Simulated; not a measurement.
# Ba2PdO3, r2SCANh: a self-consistent calculation at fixed positions

Program: an electronic-structure code (development build), plane waves with its own PAW datasets. The cell is strained, with displaced atoms. It was generated, and needn't be a real material.

## Input

Lengths are in Å, energies in eV and positions fractional. Keys for the starting density, mixing and convergence are left out.

```yaml
crystal:
  lattice:
    - [-0.009052, 0.00082, 3.804958]
    - [0.005444, -4.045218, -0.000872]
    - [6.576549, 2.013303, -1.917776]
  atoms:
    - { symbol: Ba, position: [0.333228, 0.288493, 0.691539] }
    - { symbol: Ba, position: [0.649309, 0.61472, 0.249399] }
    - { symbol: Pd, position: [0.994314, 0.009055, 0.009184], spin: 1.0 }
    - { symbol: O, position: [0.980937, 0.508133, 0.996547] }
    - { symbol: O, position: [0.156429, 0.129666, 0.344494] }
    - { symbol: O, position: [0.833446, 0.823782, 0.715532] }
kpoints:
  mp_grid: { grid: [3, 3, 2], shift: [0, 0, 0] }
magnetization:
  spin_polarized: true
scf:
  occupations: { method: gaussian, width: 0.0742 }
hamiltonian:
  pseudopotentials: { kind: paw }
  xc: r2scanh
basis:
  ecutwfc: 500
```

## Result

The hybrid ran on the mesh above. Its free energy and density were then corrected to a 5×5×3 mesh, by adding the change that an r2SCAN run showed between the two meshes.

- Free energy: -20623.9476 eV per cell, -3437.3246 eV per atom (its zero depends on the PAW datasets)
- Valence electrons: 56
- k-points at the start of the run: 10
- Spin: collinear, with every site's spin moment under 0.01 μB

Electrons near each atom are the smooth valence density's integral over a sphere (radii in Å: Ba 1.40, Pd 1.40, O 0.95). The spheres may overlap, only waves up to 11 Å⁻¹ are summed, and the values aren't ionic charges.

| Atom | Electrons |
|---|---|
| Ba 1 | 7.50 |
| Ba 2 | 7.47 |
| Pd 3 | 17.65 |
| O 4 | 5.77 |
| O 5 | 5.67 |
| O 6 | 5.67 |

Long-wave Fourier components of the smooth valence density, as its integral over the cell times exp(-iG·r), in electrons:

| h k l | d, Å | Re | Im |
|---|---|---|---|
| 0 0 1 | 6.575 | 14.7 | -0.45 |
| 0 1 0 | 3.869 | 9.29 | -1.29 |
| 0 1 -1 | 3.864 | 6.10 | 1.32 |
| 1 0 -1 | 3.660 | 17.0 | 3.93 |
| 1 0 0 | 3.650 | 18.3 | 0.91 |
| 0 0 2 | 3.287 | 3.73 | -1.54 |
| 0 1 1 | 2.977 | 3.63 | 2.13 |
| 0 1 -2 | 2.969 | 4.54 | -3.73 |
| 1 0 -2 | 2.880 | 12.3 | -3.00 |
| 1 0 1 | 2.867 | 12.4 | 3.10 |
| 1 -1 0 | 2.772 | 20.8 | -2.15 |
| 1 1 -1 | 2.771 | 20.1 | 4.28 |
| 1 -1 -1 | 2.559 | 2.17 | 1.14 |
| 1 1 -2 | 2.555 | 3.58 | -0.84 |

This state isn't known to be the ground state.
